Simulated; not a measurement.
# Hg2Cl8PtRb2, r2SCAN: a self-consistent calculation at fixed positions

Program: an electronic-structure code (development build), plane waves with its own PAW datasets. The cell is disordered. It was generated, and needn't be a real material.

## Input

Lengths are in Å, energies in eV and positions fractional. Keys for the starting density, mixing and convergence are left out.

```yaml
crystal:
  lattice:
    - [8.131015, -0.961335, 0.816835]
    - [0.500057, 6.154771, -0.98129]
    - [-0.806713, -1.264917, 8.263267]
  atoms:
    - { symbol: Hg, position: [0.439, 0.864211, 0.994767] }
    - { symbol: Hg, position: [0.89215, 0.140928, 0.645923] }
    - { symbol: Cl, position: [0.68588, 0.686386, 0.674544] }
    - { symbol: Cl, position: [0.562936, 0.538762, 0.277274] }
    - { symbol: Cl, position: [0.254037, 0.469322, 0.037883] }
    - { symbol: Cl, position: [0.245113, 0.896685, 0.296619] }
    - { symbol: Cl, position: [0.141082, 0.046232, 0.85767] }
    - { symbol: Cl, position: [0.990336, 0.613766, 0.318195] }
    - { symbol: Pt, position: [0.530117, 0.993006, 0.522306] }
    - { symbol: Rb, position: [0.849966, 0.048222, 0.183714] }
    - { symbol: Rb, position: [0.264179, 0.490191, 0.590199] }
    - { symbol: Cl, position: [0.87838, 0.465768, 0.980994] }
    - { symbol: Cl, position: [0.577498, 0.382719, 0.837708] }
kpoints:
  mp_grid: { grid: [3, 3, 3], shift: [0.5, 0.0, 0.5] }
magnetization:
  spin_polarized: false
scf:
  occupations: { method: fermi_dirac, width: 0.0378 }
  lower_state_search: "off"
hamiltonian:
  pseudopotentials: { kind: paw }
  xc: r2scan
basis:
  ecutwfc: 500
```

## Result

- Free energy: -55419.9014 eV per cell, -4263.0693 eV per atom (its zero depends on the PAW datasets)
- Energy extrapolated to zero smearing: -55419.8670 eV per cell
- Valence electrons: 132
- k-points at the start of the run: 14
- Spin: not polarised

Electrons near each atom are the smooth valence density's integral over a sphere (radii in Å: Hg 1.40, Cl 1.28, Pt 1.40, Rb 1.40). The spheres may overlap, only waves up to 11 Å⁻¹ are summed, and the values aren't ionic charges.

| Atom | Electrons |
|---|---|
| Hg 1 | 18.32 |
| Hg 2 | 18.34 |
| Cl 3 | 6.03 |
| Cl 4 | 6.04 |
| Cl 5 | 6.00 |
| Cl 6 | 6.04 |
| Cl 7 | 6.08 |
| Cl 8 | 6.07 |
| Pt 9 | 16.41 |
| Rb 10 | 7.43 |
| Rb 11 | 7.43 |
| Cl 12 | 6.03 |
| Cl 13 | 6.02 |

Long-wave Fourier components of the smooth valence density, as its integral over the cell times exp(-iG·r), in electrons:

| h k l | d, Å | Re | Im |
|---|---|---|---|
| 1 0 0 | 8.217 | -14.2 | 4.83 |
| 0 0 1 | 7.984 | -1.24 | 11.7 |
| 0 1 0 | 5.937 | 19.6 | 4.15 |
| 1 0 1 | 5.739 | -12.2 | -11.5 |
| 1 0 -1 | 5.713 | 4.59 | -13.2 |
| 0 1 -1 | 5.681 | -25.9 | 3.05 |
| 1 -1 0 | 4.925 | -19.0 | 24.7 |
| 1 -1 1 | 4.783 | -12.9 | -1.46 |
| 1 1 0 | 4.707 | 4.43 | -17.3 |
| 1 1 -1 | 4.570 | -3.63 | -23.2 |
| 0 1 1 | 4.184 | 5.75 | 14.6 |
| 2 0 0 | 4.109 | 16.7 | 16.6 |
| 0 0 2 | 3.992 | 13.8 | -14.4 |
| 0 1 -2 | 3.923 | 20.9 | 17.1 |

This state isn't known to be the ground state.
